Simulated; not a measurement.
# CH2, LC-ωPBE: a self-consistent calculation at fixed positions

Program: an electronic-structure code (development build), plane waves with its own PAW datasets. The system is an isolated atom, molecule or cluster in a periodic box.

## Input

Lengths are in Å, energies in eV and positions fractional. Keys for the starting density, mixing and convergence are left out.

```yaml
crystal:
  lattice:
    - [9.211226, 0.0, 0.0]
    - [0.0, 9.924638, 0.0]
    - [0.0, 0.0, 9.566024]
  atoms:
    - { symbol: C, position: [0.46504426, 0.49371643, 0.541713672], spin: 2.0 }
    - { symbol: H, position: [0.483569013, 0.421199501, 0.458286328] }
    - { symbol: H, position: [0.53495574, 0.578800499, 0.539204343] }
kpoints:
  mp_grid: { grid: [1, 1, 1], shift: [0, 0, 0] }
magnetization:
  spin_polarized: true
scf:
  occupations: { method: fermi_dirac }
hamiltonian:
  pseudopotentials: { kind: paw }
  xc: lc_wpbe
basis:
  ecutwfc: 420
```

## Result

- Free energy: -279.5490 eV per cell, -93.1830 eV per atom (its zero depends on the PAW datasets)
- Valence electrons: 6
- k-points at the start of the run: 1
- Spin: collinear
- Total spin moment of the cell: about 2.0 μB

Electrons near each atom are the smooth valence density's integral over a sphere (radii in Å: C 1.06, H 0.66). The spheres may overlap, only waves up to 11 Å⁻¹ are summed, and the values aren't ionic charges. The spin moments are the program's own, from other spheres that don't overlap.

| Atom | Electrons | Spin moment, μB |
|---|---|---|
| C 1 | 3.80 | 0.34 |
| H 2 | 0.86 | 0.01 |
| H 3 | 0.89 | 0.01 |

Long-wave Fourier components of the smooth valence density, as its integral over the cell times exp(-iG·r), in electrons:

| h k l | d, Å | Re | Im |
|---|---|---|---|
| 0 1 0 | 9.925 | -5.49 | -0.16 |
| 0 0 1 | 9.566 | -5.48 | 1.02 |
| 1 0 0 | 9.211 | -5.52 | -0.77 |
| 0 1 1 | 6.888 | 4.88 | -0.81 |
| 0 1 -1 | 6.888 | 5.16 | 1.10 |
| 1 1 0 | 6.752 | 4.92 | 0.88 |
| 1 -1 0 | 6.752 | 5.20 | 0.57 |
| 1 0 1 | 6.635 | 5.18 | -0.23 |
| 1 0 -1 | 6.635 | 4.93 | 1.62 |
| 1 1 1 | 5.516 | -4.49 | 0.06 |
| 1 1 -1 | 5.516 | -4.52 | -1.65 |
| 1 -1 1 | 5.516 | -5.02 | 0.36 |
| 1 -1 -1 | 5.516 | -4.50 | -1.41 |
| 0 2 0 | 4.962 | 4.21 | 0.26 |

This state isn't known to be the ground state.
